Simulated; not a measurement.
# Hf4Zn8, a composed functional: a self-consistent calculation at fixed positions

Program: an electronic-structure code (development build), plane waves with its own PAW datasets. The cell is a slab in vacuum. It was generated, and needn't be a real material.

## Input

Lengths are in Å, energies in eV and positions fractional. Keys for the starting density, mixing and convergence are left out.

```yaml
crystal:
  lattice:
    - [5.117245, 0.0, 0.0]
    - [-2.594594, 4.340522, 0.0]
    - [0.0, 0.0, 18.125909]
  atoms:
    - { symbol: Hf, position: [0.760336, 0.269891, 0.190054] }
    - { symbol: Hf, position: [0.496744, 0.627391, 0.410095] }
    - { symbol: Hf, position: [0.113507, 0.937491, 0.13034] }
    - { symbol: Hf, position: [0.835302, 0.300588, 0.357149] }
    - { symbol: Zn, position: [0.430551, 0.607418, 0.156107] }
    - { symbol: Zn, position: [0.14914, 0.909032, 0.388994] }
    - { symbol: Zn, position: [0.582416, 0.929671, 0.037997] }
    - { symbol: Zn, position: [0.317911, 0.262644, 0.26136] }
    - { symbol: Zn, position: [0.573762, 0.413552, 0.051669] }
    - { symbol: Zn, position: [0.320859, 0.805624, 0.267962] }
    - { symbol: Zn, position: [0.06079, 0.439781, 0.041849] }
    - { symbol: Zn, position: [0.782844, 0.769641, 0.280046] }
kpoints:
  mp_grid: { grid: [4, 4, 1], shift: [0.0, 0.5, 0.0] }
magnetization:
  spin_polarized: false
scf:
  occupations: { method: cold, width: 0.0117 }
  lower_state_search: "off"
hamiltonian:
  pseudopotentials: { kind: paw }
  xc: { exchange: { b88: 0.7, slater: 0.3 }, correlation: pbesol }
basis:
  ecutwfc: 420
```

## Result

- Free energy: -89037.7873 eV per cell, -7419.8156 eV per atom (its zero depends on the PAW datasets)
- Energy extrapolated to zero smearing: -89037.7868 eV per cell
- Valence electrons: 200
- k-points at the start of the run: 8
- Spin: not polarised

Electrons near each atom are the smooth valence density's integral over a sphere (radii in Å: Hf 1.40, Zn 1.40). The spheres may overlap, only waves up to 11 Å⁻¹ are summed, and the values aren't ionic charges.

| Atom | Electrons |
|---|---|
| Hf 1 | 24.13 |
| Hf 2 | 23.92 |
| Hf 3 | 24.00 |
| Hf 4 | 24.01 |
| Zn 5 | 11.73 |
| Zn 6 | 11.46 |
| Zn 7 | 11.39 |
| Zn 8 | 11.78 |
| Zn 9 | 11.52 |
| Zn 10 | 11.81 |
| Zn 11 | 11.41 |
| Zn 12 | 11.75 |

Long-wave Fourier components of the smooth valence density, as its integral over the cell times exp(-iG·r), in electrons:

| h k l | d, Å | Re | Im |
|---|---|---|---|
| 0 0 1 | 18.126 | 16.6 | -139 |
| 0 0 2 | 9.063 | -21.0 | -3.91 |
| 0 0 3 | 6.042 | 13.3 | -43.1 |
| 0 0 4 | 4.532 | -29.8 | 1.11 |
| 1 -1 0 | 4.424 | -11.2 | 1.95 |
| 1 0 0 | 4.392 | -10.6 | 10.0 |
| 0 1 0 | 4.340 | -8.52 | -1.43 |
| 1 -1 1 | 4.298 | -11.6 | -0.31 |
| 1 -1 -1 | 4.298 | -2.97 | -18.8 |
| 1 0 1 | 4.269 | 13.0 | -0.97 |
| 1 0 -1 | 4.269 | -2.79 | -6.11 |
| 0 1 1 | 4.221 | 4.11 | -7.93 |
| 0 1 -1 | 4.221 | 13.8 | -10.9 |
| 1 -1 2 | 3.976 | -9.05 | 11.9 |

This state isn't known to be the ground state.
